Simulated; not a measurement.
# ReBr6K2, PBE: a self-consistent calculation at fixed positions

Program: an electronic-structure code (development build), plane waves with its own PAW datasets. The cell matches entry 4124686 of the Crystallography Open Database, at 0.977 times its volume per atom.

## Input

Lengths are in Å, energies in eV and positions fractional. Keys for the starting density, mixing and convergence are left out.

```yaml
crystal:
  lattice:
    - [0.0, 5.182461, 5.182461]
    - [5.182461, 0.0, 5.182461]
    - [5.182461, 5.182461, 0.0]
  atoms:
    - { symbol: Re, position: [0.0, 0.0, 0.0] }
    - { symbol: Br, position: [0.761, 0.239, 0.239] }
    - { symbol: Br, position: [0.239, 0.761, 0.239] }
    - { symbol: Br, position: [0.239, 0.761, 0.761] }
    - { symbol: Br, position: [0.761, 0.239, 0.761] }
    - { symbol: Br, position: [0.239, 0.239, 0.761] }
    - { symbol: Br, position: [0.761, 0.761, 0.239] }
    - { symbol: K, position: [0.25, 0.25, 0.25] }
    - { symbol: K, position: [0.75, 0.75, 0.75] }
kpoints:
  mp_grid: { grid: [3, 3, 3], shift: [0.0, 0.0, 0.0] }
magnetization:
  spin_polarized: false
scf:
  occupations: { method: fermi_dirac, width: 0.0196 }
  lower_state_search: "off"
hamiltonian:
  pseudopotentials: { kind: paw }
  xc: pbe
basis:
  ecutwfc: 420
```

## Result

- Free energy: -30650.8294 eV per cell, -3405.6477 eV per atom (its zero depends on the PAW datasets)
- Energy extrapolated to zero smearing: -30650.8219 eV per cell
- Valence electrons: 75
- k-points at the start of the run: 4
- Spin: not polarised

Electrons near each atom are the smooth valence density's integral over a sphere (radii in Å: Re 1.40, Br 1.40, K 1.40). The spheres may overlap, only waves up to 11 Å⁻¹ are summed, and the values aren't ionic charges.

| Atom | Electrons |
|---|---|
| Re 1 | 13.63 |
| Br 2 | 6.13 |
| Br 3 | 6.13 |
| Br 4 | 6.13 |
| Br 5 | 6.13 |
| Br 6 | 6.13 |
| Br 7 | 6.13 |
| K 8 | 7.78 |
| K 9 | 7.78 |

Long-wave Fourier components of the smooth valence density, as its integral over the cell times exp(-iG·r), in electrons:

| h k l | d, Å | Re | Im |
|---|---|---|---|
| 0 0 1 | 5.984 | 14.9 | 0.00 |
| 0 1 0 | 5.984 | 14.9 | 0.00 |
| 1 0 0 | 5.984 | 14.9 | 0.00 |
| 1 1 1 | 5.984 | 14.9 | 0.00 |
| 0 1 1 | 5.183 | 8.41 | 0.00 |
| 1 0 1 | 5.183 | 8.41 | 0.00 |
| 1 1 0 | 5.183 | 8.41 | 0.00 |
| 0 1 -1 | 3.665 | 13.7 | 0.00 |
| 1 0 -1 | 3.665 | 13.7 | 0.00 |
| 1 1 2 | 3.665 | 13.7 | 0.00 |
| 1 2 1 | 3.665 | 13.7 | 0.00 |
| 1 -1 0 | 3.665 | 13.7 | 0.00 |
| 2 1 1 | 3.665 | 13.7 | 0.00 |
| 0 1 2 | 3.125 | 8.08 | 0.00 |

This state isn't known to be the ground state.
